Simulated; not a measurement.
# Zr8Se16, a composed functional: a self-consistent calculation at fixed positions

Program: an electronic-structure code (development build), plane waves with its own PAW datasets. The cell is disordered. It was generated, and needn't be a real material.

## Input

Lengths are in Å, energies in eV and positions fractional. Keys for the starting density, mixing and convergence are left out.

```yaml
crystal:
  lattice:
    - [7.380742, -0.407752, 0.277283]
    - [-1.9983, 9.103749, 0.272441]
    - [-1.663275, 0.118577, 9.173958]
  atoms:
    - { symbol: Zr, position: [0.084726, 0.963237, 0.818119] }
    - { symbol: Zr, position: [0.771418, 0.420455, 0.785096] }
    - { symbol: Zr, position: [0.228737, 0.700026, 0.326927] }
    - { symbol: Zr, position: [0.503915, 0.880674, 0.066328] }
    - { symbol: Zr, position: [0.467773, 0.658386, 0.783452] }
    - { symbol: Zr, position: [0.578407, 0.529715, 0.453811] }
    - { symbol: Zr, position: [0.045971, 0.092574, 0.461896] }
    - { symbol: Zr, position: [0.457696, 0.236678, 0.016215] }
    - { symbol: Se, position: [0.151085, 0.99027, 0.188022] }
    - { symbol: Se, position: [0.354212, 0.93036, 0.561969] }
    - { symbol: Se, position: [0.386678, 0.210795, 0.686059] }
    - { symbol: Se, position: [0.822773, 0.154714, 0.170073] }
    - { symbol: Se, position: [0.842832, 0.761854, 0.033646] }
    - { symbol: Se, position: [0.424482, 0.210887, 0.342101] }
    - { symbol: Se, position: [0.297049, 0.429013, 0.187188] }
    - { symbol: Se, position: [0.785717, 0.427601, 0.218374] }
    - { symbol: Se, position: [0.066852, 0.679846, 0.659933] }
    - { symbol: Se, position: [0.04658, 0.562049, 0.038263] }
    - { symbol: Se, position: [0.039957, 0.239878, 0.953212] }
    - { symbol: Se, position: [0.844671, 0.328074, 0.496521] }
    - { symbol: Se, position: [0.828897, 0.805612, 0.313888] }
    - { symbol: Se, position: [0.613374, 0.997578, 0.372792] }
    - { symbol: Se, position: [0.145998, 0.38347, 0.703524] }
    - { symbol: Se, position: [0.756266, 0.832194, 0.586981] }
kpoints:
  mp_grid: { grid: [3, 2, 2], shift: [0.5, 0.0, 0.5] }
magnetization:
  spin_polarized: false
scf:
  occupations: { method: fermi_dirac, width: 0.0891 }
  lower_state_search: "off"
hamiltonian:
  pseudopotentials: { kind: paw }
  xc: { exchange: rpbe, correlation: vwn5 }
total_charge: 2
basis:
  ecutwfc: 420
```

## Result

- Free energy: -122125.6338 eV per cell, -5088.5681 eV per atom (its zero depends on the PAW datasets)
- Energy extrapolated to zero smearing: -122125.3047 eV per cell
- Valence electrons: 350
- k-points at the start of the run: 6
- Spin: not polarised

Electrons near each atom are the smooth valence density's integral over a sphere (radii in Å: Zr 1.40, Se 1.40). The spheres may overlap, only waves up to 11 Å⁻¹ are summed, and the values aren't ionic charges.

| Atom | Electrons |
|---|---|
| Zr 1 | 9.67 |
| Zr 2 | 9.74 |
| Zr 3 | 9.69 |
| Zr 4 | 9.73 |
| Zr 5 | 9.69 |
| Zr 6 | 9.73 |
| Zr 7 | 9.73 |
| Zr 8 | 9.74 |
| Se 9 | 14.89 |
| Se 10 | 14.90 |
| Se 11 | 14.92 |
| Se 12 | 14.94 |
| Se 13 | 14.90 |
| Se 14 | 14.97 |
| Se 15 | 14.93 |
| Se 16 | 14.87 |
| Se 17 | 14.89 |
| Se 18 | 14.92 |
| Se 19 | 14.94 |
| Se 20 | 14.93 |
| Se 21 | 14.94 |
| Se 22 | 14.94 |
| Se 23 | 14.88 |
| Se 24 | 14.96 |

Long-wave Fourier components of the smooth valence density, as its integral over the cell times exp(-iG·r), in electrons:

| h k l | d, Å | Re | Im |
|---|---|---|---|
| 0 0 1 | 9.221 | -15.6 | -31.3 |
| 0 1 0 | 8.979 | 7.56 | -14.9 |
| 1 0 0 | 7.073 | 26.6 | 1.89 |
| 0 1 1 | 6.578 | -25.0 | -25.0 |
| 1 -1 0 | 6.422 | 1.76 | -14.9 |
| 0 1 -1 | 6.297 | -11.9 | 11.7 |
| 1 0 -1 | 5.987 | 0.45 | -16.3 |
| 1 -1 -1 | 5.670 | 7.76 | 5.13 |
| 1 0 1 | 5.300 | 54.5 | 0.59 |
| 1 1 0 | 4.966 | -33.5 | 6.76 |
| 1 -1 1 | 4.944 | 6.07 | 10.8 |
| 0 0 2 | 4.611 | -12.6 | -33.5 |
| 1 1 -1 | 4.495 | -19.5 | 17.7 |
| 0 2 0 | 4.489 | -19.6 | 27.3 |

This state isn't known to be the ground state.
